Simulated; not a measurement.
# Rb2Li2Sb2, PBE: a self-consistent calculation at fixed positions

Program: an electronic-structure code (development build), plane waves with its own PAW datasets. The cell is a known structure type with other elements put in, then strained and with its atoms displaced. It was generated, and needn't be a real material.

## Input

Lengths are in Å, energies in eV and positions fractional. Keys for the starting density, mixing and convergence are left out.

```yaml
crystal:
  lattice:
    - [5.091551, 0.021044, -0.014309]
    - [-2.527551, 4.396804, -0.004324]
    - [-0.023214, -0.021502, 8.213843]
  atoms:
    - { symbol: Rb, position: [0.332397, 0.672446, 0.991005] }
    - { symbol: Rb, position: [0.66439, 0.324647, 0.487873] }
    - { symbol: Li, position: [0.015049, 0.999229, 0.157702] }
    - { symbol: Li, position: [0.003023, 0.005832, 0.660614] }
    - { symbol: Sb, position: [0.356328, 0.674153, 0.393758] }
    - { symbol: Sb, position: [0.657834, 0.320434, 0.899878] }
kpoints:
  mp_grid: { grid: [4, 4, 3], shift: [0.5, 0.5, 0.0] }
magnetization:
  spin_polarized: false
scf:
  occupations: { method: gaussian, width: 0.0918 }
  lower_state_search: "off"
hamiltonian:
  pseudopotentials: { kind: paw }
  xc: pbe
basis:
  ecutwfc: 420
```

## Result

- Free energy: -19910.9152 eV per cell, -3318.4859 eV per atom (its zero depends on the PAW datasets)
- Energy extrapolated to zero smearing: -19910.8924 eV per cell
- Valence electrons: 54
- k-points at the start of the run: 24
- Spin: not polarised

Electrons near each atom are the smooth valence density's integral over a sphere (radii in Å: Rb 1.40, Li 1.40, Sb 1.40). The spheres may overlap, only waves up to 11 Å⁻¹ are summed, and the values aren't ionic charges.

| Atom | Electrons |
|---|---|
| Rb 1 | 7.61 |
| Rb 2 | 7.60 |
| Li 3 | 2.30 |
| Li 4 | 2.29 |
| Sb 5 | 13.11 |
| Sb 6 | 13.11 |

Long-wave Fourier components of the smooth valence density, as its integral over the cell times exp(-iG·r), in electrons:

| h k l | d, Å | Re | Im |
|---|---|---|---|
| 0 0 1 | 8.214 | 0.38 | -0.56 |
| 1 0 0 | 4.425 | -15.2 | 0.30 |
| 0 1 0 | 4.407 | -11.4 | -0.30 |
| 1 -1 0 | 4.393 | -12.9 | 0.49 |
| 0 0 2 | 4.107 | 15.5 | 19.1 |
| 1 0 -1 | 3.908 | 10.6 | 3.66 |
| 0 1 -1 | 3.892 | -10.9 | -6.09 |
| 1 0 1 | 3.883 | -9.38 | 5.14 |
| 1 -1 -1 | 3.877 | -11.6 | -5.58 |
| 0 1 1 | 3.875 | 11.1 | -5.28 |
| 1 -1 1 | 3.870 | 9.55 | -6.52 |
| 1 0 -2 | 3.021 | -7.84 | 14.3 |
| 0 1 -2 | 3.012 | -7.52 | 10.6 |
| 1 -1 -2 | 3.003 | -7.52 | 11.3 |

This state isn't known to be the ground state.
